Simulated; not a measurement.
# NbNi3, PBE: a self-consistent calculation at fixed positions

Program: an electronic-structure code (development build), plane waves with its own PAW datasets. The cell is a known structure type with other elements put in, at an estimated volume, with no exact symmetry. It was generated, and needn't be a real material.

## Input

Lengths are in Å, energies in eV and positions fractional. Keys for the starting density, mixing and convergence are left out.

```yaml
crystal:
  lattice:
    - [0.072009, 3.633935, 0.087459]
    - [3.56307, 0.072009, 0.034623]
    - [1.782103, 1.763459, -3.75775]
  atoms:
    - { symbol: Nb, position: [0.003128, 0.998993, 0.998246] }
    - { symbol: Ni, position: [0.508003, 0.471242, 0.018068], spin: 1.75, spin_axis: [0.64203, -0.72342, 0.25389] }
    - { symbol: Ni, position: [0.754665, 0.255925, 0.5017], spin: 1.75, spin_axis: [0.32844, 0.51197, -0.79373] }
    - { symbol: Ni, position: [0.250758, 0.761081, 0.506916], spin: 1.75, spin_axis: [0.26388, 0.52221, 0.81096] }
kpoints:
  mp_grid: { grid: [5, 6, 5], shift: [0.5, 0.5, 0.5] }
magnetization:
  noncollinear: true
  spin_orbit: false
scf:
  occupations: { method: fermi_dirac }
hamiltonian:
  pseudopotentials: { kind: paw }
  xc: pbe
basis:
  ecutwfc: 420
```

## Result

The moments were held by a constraint that the input above leaves out: spin_locking {"lock_directions": true}.

- Free energy: -22072.5377 eV per cell, -5518.1344 eV per atom (its zero depends on the PAW datasets)
- Energy extrapolated to zero smearing: -22072.5022 eV per cell
- Valence electrons: 67
- k-points at the start of the run: 150
- Spin: spinor wavefunctions, with every site's spin moment under 0.01 μB

Electrons near each atom are the smooth valence density's integral over a sphere (radii in Å: Nb 1.40, Ni 1.38). The spheres may overlap, only waves up to 11 Å⁻¹ are summed, and the values aren't ionic charges.

| Atom | Electrons |
|---|---|
| Nb 1 | 11.59 |
| Ni 2 | 18.02 |
| Ni 3 | 17.96 |
| Ni 4 | 17.96 |

Long-wave Fourier components of the smooth valence density, as the integral over the cell of the density times exp(-iG·r), in electrons:

| h k l | d, Å | Re | Im |
|---|---|---|---|
| 0 0 1 | 3.815 | -6.64 | -0.79 |
| 1 0 0 | 3.338 | -6.36 | 0.58 |
| 0 1 0 | 3.248 | -6.09 | -2.53 |
| 1 0 1 | 3.219 | -6.49 | 2.24 |
| 0 1 1 | 3.205 | -7.69 | -0.76 |
| 1 1 1 | 2.593 | -6.83 | 2.66 |
| 1 -1 0 | 2.493 | -7.25 | -3.86 |
| 1 1 0 | 2.192 | 37.9 | -0.18 |
| 1 0 -1 | 2.130 | -7.45 | -0.81 |
| 1 -1 -1 | 2.106 | 36.6 | -0.05 |
| 1 1 2 | 2.100 | 36.3 | -3.71 |
| 0 1 -1 | 2.087 | -6.34 | -3.17 |
| 1 -1 1 | 2.068 | 35.4 | -3.48 |
| 0 1 2 | 2.053 | -5.74 | 0.47 |
